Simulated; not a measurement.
# Ag2InLa, PBE: a self-consistent calculation at fixed positions

Program: an electronic-structure code (development build), plane waves with its own PAW datasets. The cell is strained, with displaced atoms. It was generated, and needn't be a real material.

## Input

Lengths are in Å, energies in eV and positions fractional. Keys for the starting density, mixing and convergence are left out.

```yaml
crystal:
  lattice:
    - [0.066857, 3.486689, 3.609113]
    - [3.633752, 0.011863, 3.664107]
    - [3.609932, 3.517862, 0.035684]
  atoms:
    - { symbol: Ag, position: [0.299604, 0.233159, 0.222239] }
    - { symbol: Ag, position: [0.758914, 0.72428, 0.721358] }
    - { symbol: In, position: [0.959846, 0.011267, 0.018995] }
    - { symbol: La, position: [0.475972, 0.475342, 0.494219] }
kpoints:
  mp_grid: { grid: [5, 4, 5], shift: [0.5, 0.5, 0.5] }
magnetization:
  spin_polarized: false
scf:
  occupations: { method: fermi_dirac }
  lower_state_search: "off"
hamiltonian:
  pseudopotentials: { kind: paw }
  xc: pbe
basis:
  ecutwfc: 420
```

## Result

- Free energy: -27030.1791 eV per cell, -6757.5448 eV per atom (its zero depends on the PAW datasets)
- Energy extrapolated to zero smearing: -27030.1548 eV per cell
- Valence electrons: 62
- k-points at the start of the run: 50
- Spin: not polarised

Electrons near each atom are the smooth valence density's integral over a sphere (radii in Å: Ag 1.40, In 1.40, La 1.40). The spheres may overlap, only waves up to 11 Å⁻¹ are summed, and the values aren't ionic charges.

| Atom | Electrons |
|---|---|
| Ag 1 | 18.16 |
| Ag 2 | 18.13 |
| In 3 | 11.50 |
| La 4 | 8.29 |

Long-wave Fourier components of the smooth valence density, as the integral over the cell of the density times exp(-iG·r), in electrons:

| h k l | d, Å | Re | Im |
|---|---|---|---|
| 1 1 1 | 4.162 | 8.45 | -0.90 |
| 0 1 0 | 4.143 | 2.57 | -1.74 |
| 0 0 1 | 4.109 | 3.22 | -1.36 |
| 1 0 0 | 4.060 | -0.61 | 2.14 |
| 1 1 0 | 3.618 | -14.4 | 4.60 |
| 0 1 1 | 3.587 | -13.3 | -9.31 |
| 1 0 1 | 3.496 | -14.3 | 2.27 |
| 1 2 1 | 2.580 | 30.2 | 6.97 |
| 0 1 -1 | 2.521 | 30.8 | -0.32 |
| 1 1 2 | 2.519 | 29.4 | 7.09 |
| 1 0 -1 | 2.516 | 28.8 | -5.04 |
| 2 1 1 | 2.507 | 29.1 | 2.03 |
| 1 -1 0 | 2.489 | 28.9 | -4.74 |
| 1 2 0 | 2.189 | 6.99 | -0.01 |

This state isn't known to be the ground state.
